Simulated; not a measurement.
# Pt5Cl, a composed functional: a self-consistent calculation at fixed positions

Program: an electronic-structure code (development build), plane waves with its own PAW datasets. The cell is a known structure type with other elements put in, at an estimated volume. It was generated, and needn't be a real material.

## Input

Lengths are in Å, energies in eV and positions fractional. Keys for the starting density, mixing and convergence are left out.

```yaml
crystal:
  lattice:
    - [5.246698, 0.0, 0.0]
    - [-2.623349, 4.543778, 0.0]
    - [0.0, 0.0, 4.28244]
  atoms:
    - { symbol: Pt, position: [0.5, 0.0, 0.5] }
    - { symbol: Pt, position: [0.5, 0.5, 0.5] }
    - { symbol: Pt, position: [0.0, 0.5, 0.5] }
    - { symbol: Cl, position: [0.0, 0.0, 0.0] }
    - { symbol: Pt, position: [0.3333, 0.6667, 0.0] }
    - { symbol: Pt, position: [0.6666, 0.3333, 0.0] }
kpoints:
  mp_grid: { grid: [4, 4, 4], shift: [0.0, 0.0, 0.0] }
magnetization:
  spin_polarized: false
scf:
  occupations: { method: fermi_dirac }
  lower_state_search: "off"
hamiltonian:
  pseudopotentials: { kind: paw }
  xc: { exchange: r2scan, correlation: pbesol }
total_charge: -1
basis:
  ecutwfc: 500
```

## Result

- Free energy: -63818.6806 eV per cell, -10636.4468 eV per atom (its zero depends on the PAW datasets)
- Energy extrapolated to zero smearing: -63818.5889 eV per cell
- Valence electrons: 98
- k-points at the start of the run: 21
- Spin: not polarised

Electrons near each atom are the smooth valence density's integral over a sphere (radii in Å: Pt 1.40, Cl 1.28). The spheres may overlap, only waves up to 11 Å⁻¹ are summed, and the values aren't ionic charges.

| Atom | Electrons |
|---|---|
| Pt 1 | 17.39 |
| Pt 2 | 17.39 |
| Pt 3 | 17.39 |
| Cl 4 | 6.25 |
| Pt 5 | 17.22 |
| Pt 6 | 17.22 |

Long-wave Fourier components of the smooth valence density, as its integral over the cell times exp(-iG·r), in electrons:

| h k l | d, Å | Re | Im |
|---|---|---|---|
| 0 1 0 | 4.544 | -23.2 | 0.00 |
| 1 0 0 | 4.544 | -23.2 | 0.00 |
| 1 -1 0 | 4.544 | -23.2 | 0.00 |
| 0 0 1 | 4.282 | -8.94 | 0.00 |
| 0 1 1 | 3.116 | 3.66 | 0.00 |
| 0 1 -1 | 3.116 | 3.66 | 0.00 |
| 1 0 1 | 3.116 | 3.66 | 0.00 |
| 1 0 -1 | 3.116 | 3.66 | 0.00 |
| 1 -1 1 | 3.116 | 3.66 | 0.00 |
| 1 -1 -1 | 3.116 | 3.66 | 0.00 |
| 1 1 0 | 2.623 | 12.2 | 0.01 |
| 1 -2 0 | 2.623 | 12.2 | 0.01 |
| 2 -1 0 | 2.623 | 12.2 | 0.01 |
| 0 2 0 | 2.272 | 17.9 | 0.00 |

This state isn't known to be the ground state.
